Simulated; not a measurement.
# N3LuCr, revPBE0: a self-consistent calculation at fixed positions

Program: an electronic-structure code (development build), plane waves with its own PAW datasets. The cell is a known structure type with other elements put in, at an estimated volume. It was generated, and needn't be a real material.

## Input

Lengths are in Å, energies in eV and positions fractional. Keys for the starting density, mixing and convergence are left out.

```yaml
crystal:
  lattice:
    - [3.795464, 0.0, 0.0]
    - [0.0, 3.795464, 0.0]
    - [0.0, 0.0, 3.795464]
  atoms:
    - { symbol: "N", position: [0.5, 0.5, 0.0], spin: 0.0 }
    - { symbol: "N", position: [0.0, 0.5, 0.5], spin: 0.0 }
    - { symbol: "N", position: [0.5, 0.0, 0.5], spin: 0.0 }
    - { symbol: Lu, position: [0.0, 0.0, 0.0], spin: 0.0 }
    - { symbol: Cr, position: [0.5, 0.5, 0.5], spin: 3.0 }
kpoints:
  mp_grid: { grid: [5, 5, 5], shift: [0, 0, 0] }
magnetization:
  spin_polarized: true
scf:
  occupations: { method: fermi_dirac, width: 0.0106 }
hamiltonian:
  pseudopotentials: { kind: paw }
  xc: revpbe0
basis:
  ecutwfc: 420
```

## Result

- Free energy: -19270.3628 eV per cell, -3854.0726 eV per atom (its zero depends on the PAW datasets)
- Energy extrapolated to zero smearing: -19270.3627 eV per cell
- Valence electrons: 54
- k-points at the start of the run: 10
- Spin: collinear
- Total spin moment of the cell: about 0.0 μB

Electrons near each atom are the smooth valence density's integral over a sphere (radii in Å: N 1.02, Lu 1.40, Cr 1.40). The spheres may overlap, only waves up to 11 Å⁻¹ are summed, and the values aren't ionic charges. The spin moments are the program's own, from other spheres that don't overlap.

| Atom | Electrons | Spin moment, μB |
|---|---|---|
| N 1 | 4.87 | -0.57 |
| N 2 | 4.89 | -0.53 |
| N 3 | 4.89 | -0.51 |
| Lu 4 | 22.64 | 0.04 |
| Cr 5 | 15.14 | 1.49 |

Long-wave Fourier components of the smooth valence density, as its integral over the cell times exp(-iG·r), in electrons:

| h k l | d, Å | Re | Im |
|---|---|---|---|
| 0 0 1 | 3.796 | 4.70 | 0.00 |
| 0 1 0 | 3.796 | 4.68 | 0.00 |
| 1 0 0 | 3.796 | 4.67 | 0.00 |
| 0 1 1 | 2.684 | 21.4 | 0.00 |
| 0 1 -1 | 2.684 | 21.4 | 0.00 |
| 1 0 1 | 2.684 | 21.4 | 0.00 |
| 1 0 -1 | 2.684 | 21.4 | 0.00 |
| 1 1 0 | 2.684 | 21.4 | 0.00 |
| 1 -1 0 | 2.684 | 21.4 | 0.00 |
| 1 1 1 | 2.191 | 13.7 | 0.00 |
| 1 1 -1 | 2.191 | 13.7 | 0.00 |
| 1 -1 1 | 2.191 | 13.7 | 0.00 |
| 1 -1 -1 | 2.191 | 13.7 | 0.00 |
| 0 0 2 | 1.898 | 23.5 | 0.00 |

This state isn't known to be the ground state. A hybrid can settle in a wrong state on a partly filled d or f shell, so these values are doubtful.
